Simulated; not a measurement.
# Br4Bi2O8, r2SCAN: a self-consistent calculation at fixed positions

Program: an electronic-structure code (development build), plane waves with its own PAW datasets. The cell is a known structure type with other elements put in, at an estimated volume. It was generated, and needn't be a real material.

## Input

Lengths are in Å, energies in eV and positions fractional. Keys for the starting density, mixing and convergence are left out.

```yaml
crystal:
  lattice:
    - [0.0, 0.0, 6.188338]
    - [4.515319, -4.515319, 3.094169]
    - [4.515319, 4.515319, -3.094169]
  atoms:
    - { symbol: Br, position: [0.3222, 0.8556, 0.5] }
    - { symbol: Br, position: [0.1778, 0.5, 0.8556] }
    - { symbol: Br, position: [0.6778, 0.1444, 0.5] }
    - { symbol: Br, position: [0.8222, 0.5, 0.1444] }
    - { symbol: Bi, position: [0.1699, 0.0, 0.0] }
    - { symbol: Bi, position: [0.6699, 0.0, 0.0] }
    - { symbol: O, position: [0.248, 0.112, 0.308] }
    - { symbol: O, position: [0.36, 0.692, 0.112] }
    - { symbol: O, position: [0.052, 0.888, 0.692] }
    - { symbol: O, position: [0.94, 0.308, 0.888] }
    - { symbol: O, position: [0.748, 0.692, 0.888] }
    - { symbol: O, position: [0.86, 0.888, 0.308] }
    - { symbol: O, position: [0.552, 0.308, 0.112] }
    - { symbol: O, position: [0.44, 0.112, 0.692] }
kpoints:
  mp_grid: { grid: [4, 3, 3], shift: [0.0, 0.0, 0.0] }
magnetization:
  spin_polarized: false
scf:
  occupations: { method: fermi_dirac, width: 0.0365 }
  lower_state_search: "off"
hamiltonian:
  pseudopotentials: { kind: paw }
  xc: r2scan
basis:
  ecutwfc: 500
```

## Result

- Free energy: -40510.6388 eV per cell, -2893.6171 eV per atom (its zero depends on the PAW datasets)
- Energy extrapolated to zero smearing: -40510.6191 eV per cell
- Valence electrons: 106
- k-points at the start of the run: 14
- Spin: not polarised

Electrons near each atom are the smooth valence density's integral over a sphere (radii in Å: Br 1.40, Bi 1.40, O 0.95). The spheres may overlap, only waves up to 11 Å⁻¹ are summed, and the values aren't ionic charges.

| Atom | Electrons |
|---|---|
| Br 1 | 5.74 |
| Br 2 | 5.74 |
| Br 3 | 5.74 |
| Br 4 | 5.74 |
| Bi 5 | 13.08 |
| Bi 6 | 13.08 |
| O 7 | 5.47 |
| O 8 | 5.47 |
| O 9 | 5.47 |
| O 10 | 5.47 |
| O 11 | 5.47 |
| O 12 | 5.47 |
| O 13 | 5.47 |
| O 14 | 5.47 |

Long-wave Fourier components of the smooth valence density, as its integral over the cell times exp(-iG·r), in electrons:

| h k l | d, Å | Re | Im |
|---|---|---|---|
| 0 0 1 | 6.386 | 29.8 | 0.00 |
| 0 1 0 | 6.386 | 29.8 | 0.00 |
| 0 1 1 | 4.515 | -1.12 | 0.00 |
| 0 1 -1 | 4.515 | -1.12 | 0.00 |
| 1 0 1 | 3.382 | 2.17 | 9.60 |
| 1 0 -2 | 3.382 | -2.16 | -9.60 |
| 1 1 1 | 3.382 | -2.17 | -9.60 |
| 1 1 -2 | 3.382 | 2.17 | 9.60 |
| 1 2 0 | 3.382 | 2.16 | 9.60 |
| 1 2 -1 | 3.382 | -2.17 | -9.60 |
| 1 -1 0 | 3.382 | -2.17 | -9.60 |
| 1 -1 -1 | 3.382 | 2.17 | 9.60 |
| 0 0 2 | 3.193 | 10.4 | 0.00 |
| 0 2 0 | 3.193 | 10.4 | 0.00 |

This state isn't known to be the ground state.
